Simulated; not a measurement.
# Dy2Sb4Ag2, PBE: a self-consistent calculation at fixed positions

Program: an electronic-structure code (development build), plane waves with its own PAW datasets. The cell is strained, with displaced atoms. It was generated, and needn't be a real material.

## Input

Lengths are in Å, energies in eV and positions fractional. Keys for the starting density, mixing and convergence are left out.

```yaml
crystal:
  lattice:
    - [4.3376, 0.033447, -0.067356]
    - [0.033447, 4.22661, -0.046042]
    - [-0.165082, -0.112844, 10.700846]
  atoms:
    - { symbol: Dy, position: [0.243489, 0.253659, 0.26528] }
    - { symbol: Dy, position: [0.738471, 0.724164, 0.741526] }
    - { symbol: Sb, position: [0.255472, 0.239739, 0.811148] }
    - { symbol: Sb, position: [0.738549, 0.750474, 0.179548] }
    - { symbol: Ag, position: [0.748695, 0.25365, 0.998274] }
    - { symbol: Ag, position: [0.271171, 0.760564, 0.997201] }
    - { symbol: Sb, position: [0.771079, 0.24562, 0.496987] }
    - { symbol: Sb, position: [0.258565, 0.742913, 0.501061] }
kpoints:
  mp_grid: { grid: [4, 4, 2], shift: [0.5, 0.0, 0.5] }
magnetization:
  spin_polarized: false
scf:
  occupations: { method: fermi_dirac }
  lower_state_search: "off"
hamiltonian:
  pseudopotentials: { kind: paw }
  xc: pbe
basis:
  ecutwfc: 420
```

## Result

- Free energy: -62327.4439 eV per cell, -7790.9305 eV per atom (its zero depends on the PAW datasets)
- Energy extrapolated to zero smearing: -62326.6736 eV per cell
- Valence electrons: 138
- k-points at the start of the run: 16
- Spin: not polarised

Electrons near each atom are the smooth valence density's integral over a sphere (radii in Å: Dy 1.40, Sb 1.40, Ag 1.40). The spheres may overlap, only waves up to 11 Å⁻¹ are summed, and the values aren't ionic charges.

| Atom | Electrons |
|---|---|
| Dy 1 | 17.89 |
| Dy 2 | 17.90 |
| Sb 3 | 13.21 |
| Sb 4 | 13.21 |
| Ag 5 | 18.07 |
| Ag 6 | 18.08 |
| Sb 7 | 13.13 |
| Sb 8 | 13.13 |

Long-wave Fourier components of the smooth valence density, as its integral over the cell times exp(-iG·r), in electrons:

| h k l | d, Å | Re | Im |
|---|---|---|---|
| 0 0 1 | 10.695 | 16.7 | 0.74 |
| 0 0 2 | 5.348 | 7.66 | 1.69 |
| 1 0 0 | 4.336 | -3.00 | 0.01 |
| 0 1 0 | 4.226 | -1.63 | -0.21 |
| 1 0 -1 | 4.062 | 6.17 | 2.87 |
| 1 0 1 | 3.976 | -13.0 | 0.01 |
| 0 1 -1 | 3.958 | 11.4 | 2.67 |
| 0 1 1 | 3.902 | -8.79 | -0.24 |
| 0 0 3 | 3.565 | -4.72 | -1.26 |
| 1 0 -2 | 3.420 | -18.2 | 0.22 |
| 0 1 -2 | 3.350 | -16.1 | 0.16 |
| 1 0 2 | 3.318 | 17.8 | 1.24 |
| 0 1 2 | 3.282 | 20.7 | 1.38 |
| 1 1 0 | 3.049 | 0.14 | -7.86 |

This state isn't known to be the ground state.
